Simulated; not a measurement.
# Si2I6N4C2, a composed functional: a self-consistent calculation at fixed positions

Program: an electronic-structure code (development build), plane waves with its own PAW datasets. The cell is a slab in vacuum. It was generated, and needn't be a real material.

## Input

Lengths are in Å, energies in eV and positions fractional. Keys for the starting density, mixing and convergence are left out.

```yaml
crystal:
  lattice:
    - [8.513839, 0.0, 0.0]
    - [-0.018, 6.012291, 0.0]
    - [0.0, 0.0, 24.82924048]
  atoms:
    - { symbol: Si, position: [0.999806, 0.518374, 0.4850325] }
    - { symbol: Si, position: [0.495489, 0.497724, 0.65306622] }
    - { symbol: I, position: [0.236942, 0.510697, 0.58225377] }
    - { symbol: I, position: [0.273114, 0.502377, 0.40960618] }
    - { symbol: I, position: [0.774837, 0.499823, 0.39178107] }
    - { symbol: I, position: [0.705191, 0.504291, 0.55867461] }
    - { symbol: I, position: [0.999703, 0.988818, 0.48309563] }
    - { symbol: I, position: [0.49739, 0.02372, 0.65682002] }
    - { symbol: "N", position: [0.094255, 0.001647, 0.3423383] }
    - { symbol: "N", position: [0.605968, 0.020116, 0.45058994] }
    - { symbol: "N", position: [0.913756, 0.999311, 0.62387135] }
    - { symbol: "N", position: [0.402508, 0.999384, 0.51386344] }
    - { symbol: C, position: [0.003198, 0.999194, 0.6576617] }
    - { symbol: C, position: [0.502837, 0.01268, 0.48243728] }
kpoints:
  mp_grid: { grid: [2, 3, 1], shift: [0.0, 0.5, 0.0] }
magnetization:
  spin_polarized: false
scf:
  occupations: { method: gaussian, width: 0.1301 }
  lower_state_search: "off"
hamiltonian:
  pseudopotentials: { kind: paw }
  xc: { exchange: r2scan, correlation: pbesol }
efield:
  axis: 3
  dipole_correction: true
  amplitude: -0.009
basis:
  ecutwfc: 500
```

## Result

- Free energy: -48536.3538 eV per cell, -3466.8824 eV per atom (its zero depends on the PAW datasets)
- Energy extrapolated to zero smearing: -48536.2036 eV per cell
- Valence electrons: 138
- k-points at the start of the run: 4
- Spin: not polarised

Electrons near each atom are the smooth valence density's integral over a sphere (radii in Å: Si 1.40, I 1.40, N 1.02, C 1.06). The spheres may overlap, only waves up to 11 Å⁻¹ are summed, and the values aren't ionic charges.

| Atom | Electrons |
|---|---|
| Si 1 | 2.57 |
| Si 2 | 2.57 |
| I 3 | 14.97 |
| I 4 | 14.92 |
| I 5 | 14.91 |
| I 6 | 14.98 |
| I 7 | 14.91 |
| I 8 | 14.97 |
| N 9 | 4.00 |
| N 10 | 5.12 |
| N 11 | 5.32 |
| N 12 | 5.19 |
| C 13 | 4.54 |
| C 14 | 5.62 |

Long-wave Fourier components of the smooth valence density, as its integral over the cell times exp(-iG·r), in electrons:

| h k l | d, Å | Re | Im |
|---|---|---|---|
| 0 0 1 | 24.829 | -112 | 11.0 |
| 0 0 2 | 12.415 | 51.9 | -9.79 |
| 1 0 0 | 8.514 | -2.28 | -0.84 |
| 0 0 3 | 8.276 | 3.22 | -2.32 |
| 1 0 1 | 8.053 | -0.12 | -14.4 |
| 1 0 -1 | 8.053 | -2.61 | 15.0 |
| 1 0 2 | 7.021 | 6.45 | 17.3 |
| 1 0 -2 | 7.021 | 10.5 | -15.5 |
| 0 0 4 | 6.207 | -26.4 | 12.4 |
| 0 1 0 | 6.012 | -9.38 | -0.15 |
| 1 0 3 | 5.934 | -10.3 | -7.09 |
| 1 0 -3 | 5.934 | -13.3 | 3.51 |
| 0 1 1 | 5.843 | 12.7 | 13.6 |
| 0 1 -1 | 5.843 | 10.3 | -15.0 |

This state isn't known to be the ground state.
